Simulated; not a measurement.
# Ta3C3, a composed functional: a self-consistent calculation at fixed positions

Program: an electronic-structure code (development build), plane waves with its own PAW datasets. The cell is a slab in vacuum. It was generated, and needn't be a real material.

## Input

Lengths are in Å, energies in eV and positions fractional. Keys for the starting density, mixing and convergence are left out.

```yaml
crystal:
  lattice:
    - [3.172432, 0.0, 0.0]
    - [-1.63486, 2.813647, 0.0]
    - [0.0, 0.0, 22.90751604]
  atoms:
    - { symbol: Ta, position: [0.233697, 0.730916, 0.42662375] }
    - { symbol: Ta, position: [0.605411, 0.435786, 0.53383417] }
    - { symbol: Ta, position: [0.983355, 0.050585, 0.62894275] }
    - { symbol: C, position: [0.583023, 0.448436, 0.37105725] }
    - { symbol: C, position: [0.948721, 0.066612, 0.47459616] }
    - { symbol: C, position: [0.27229, 0.747537, 0.58041604] }
kpoints:
  mp_grid: { grid: [7, 6, 1], shift: [0.0, 0.0, 0.0] }
magnetization:
  spin_polarized: false
scf:
  occupations: { method: methfessel_paxton, width: 0.28 }
  lower_state_search: "off"
hamiltonian:
  pseudopotentials: { kind: paw }
  xc: { exchange: { rpw86: 0.71, b88: 0.29 }, correlation: lda }
efield:
  axis: 3
  dipole_correction: true
basis:
  ecutwfc: 420
```

## Result

- Free energy: -31009.9809 eV per cell, -5168.3301 eV per atom (its zero depends on the PAW datasets)
- Energy extrapolated to zero smearing: -31009.9721 eV per cell
- Valence electrons: 51
- k-points at the start of the run: 22
- Spin: not polarised

Electrons near each atom are the smooth valence density's integral over a sphere (radii in Å: Ta 1.40, C 1.06). The spheres may overlap, only waves up to 11 Å⁻¹ are summed, and the values aren't ionic charges.

| Atom | Electrons |
|---|---|
| Ta 1 | 11.62 |
| Ta 2 | 11.82 |
| Ta 3 | 11.48 |
| C 4 | 3.55 |
| C 5 | 4.19 |
| C 6 | 4.36 |

Long-wave Fourier components of the smooth valence density, as its integral over the cell times exp(-iG·r), in electrons:

| h k l | d, Å | Re | Im |
|---|---|---|---|
| 0 0 1 | 22.907 | -42.9 | 4.68 |
| 0 0 2 | 11.454 | 23.5 | -5.76 |
| 0 0 3 | 7.636 | -3.32 | 2.71 |
| 0 0 4 | 5.727 | -8.54 | 1.73 |
| 0 0 5 | 4.582 | 9.90 | -4.07 |
| 0 0 6 | 3.818 | -4.94 | 2.64 |
| 0 0 7 | 3.272 | -0.14 | 1.58 |
| 0 0 8 | 2.863 | 1.51 | -6.03 |
| 0 1 0 | 2.814 | -0.67 | 2.49 |
| 0 1 1 | 2.793 | 4.28 | 1.88 |
| 0 1 -1 | 2.793 | -1.16 | -6.66 |
| 1 -1 0 | 2.784 | 3.20 | -2.47 |
| 1 -1 1 | 2.764 | -3.50 | 7.37 |
| 1 -1 -1 | 2.764 | -0.35 | -2.08 |

This state isn't known to be the ground state.
